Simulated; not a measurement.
# Ba4Bi4Co2, PBE: a self-consistent calculation at fixed positions

Program: an electronic-structure code (development build), plane waves with its own PAW datasets. The cell is a known structure type with other elements put in, then strained and with its atoms displaced. It was generated, and needn't be a real material.

## Input

Lengths are in Å, energies in eV and positions fractional. Keys for the starting density, mixing and convergence are left out.

```yaml
crystal:
  lattice:
    - [0.061802, -0.039095, 7.084901]
    - [7.124189, -3.621178, 3.624968]
    - [7.186044, 3.864501, -3.500082]
  atoms:
    - { symbol: Ba, position: [0.296551, 0.076646, 0.663648] }
    - { symbol: Ba, position: [0.697433, 0.928006, 0.337606] }
    - { symbol: Ba, position: [0.210854, 0.661567, 0.064947] }
    - { symbol: Ba, position: [0.800711, 0.327049, 0.93105] }
    - { symbol: Bi, position: [0.299796, 0.817733, 0.415986] }
    - { symbol: Bi, position: [0.720137, 0.166314, 0.608309] }
    - { symbol: Bi, position: [0.197634, 0.409909, 0.813196] }
    - { symbol: Bi, position: [0.787492, 0.607256, 0.178943] }
    - { symbol: Co, position: [0.257384, 0.499103, 0.492353] }
    - { symbol: Co, position: [0.753291, 0.506607, 0.497539] }
kpoints:
  mp_grid: { grid: [4, 3, 3], shift: [0.0, 0.0, 0.5] }
magnetization:
  spin_polarized: false
scf:
  occupations: { method: fermi_dirac }
  lower_state_search: "off"
hamiltonian:
  pseudopotentials: { kind: paw }
  xc: pbe
basis:
  ecutwfc: 420
```

## Result

- Free energy: -83640.6537 eV per cell, -8364.0654 eV per atom (its zero depends on the PAW datasets)
- Energy extrapolated to zero smearing: -83640.3622 eV per cell
- Valence electrons: 134
- k-points at the start of the run: 19
- Spin: not polarised

Electrons near each atom are the smooth valence density's integral over a sphere (radii in Å: Ba 1.40, Bi 1.40, Co 1.39). The spheres may overlap, only waves up to 11 Å⁻¹ are summed, and the values aren't ionic charges.

| Atom | Electrons |
|---|---|
| Ba 1 | 7.37 |
| Ba 2 | 7.37 |
| Ba 3 | 7.35 |
| Ba 4 | 7.34 |
| Bi 5 | 12.91 |
| Bi 6 | 12.92 |
| Bi 7 | 12.90 |
| Bi 8 | 12.91 |
| Co 9 | 16.22 |
| Co 10 | 16.24 |

Long-wave Fourier components of the smooth valence density, as its integral over the cell times exp(-iG·r), in electrons:

| h k l | d, Å | Re | Im |
|---|---|---|---|
| 0 1 1 | 7.151 | 38.0 | 0.16 |
| 0 0 1 | 6.696 | -36.6 | 1.12 |
| 0 1 0 | 6.513 | -34.9 | 1.84 |
| 1 1 0 | 6.393 | -1.42 | -0.12 |
| 1 0 -1 | 6.304 | 0.57 | -0.93 |
| 1 1 -1 | 5.161 | 1.27 | -0.62 |
| 1 0 0 | 5.102 | -0.01 | 0.49 |
| 1 1 1 | 4.226 | -18.3 | 1.66 |
| 1 0 -2 | 4.206 | -20.9 | -2.02 |
| 1 2 0 | 4.164 | 20.9 | -0.88 |
| 1 -1 -1 | 4.085 | 18.3 | 1.45 |
| 0 1 2 | 4.078 | -27.1 | 0.41 |
| 1 2 1 | 3.988 | -3.86 | -0.33 |
| 0 2 1 | 3.954 | -28.1 | 0.97 |

This state isn't known to be the ground state.
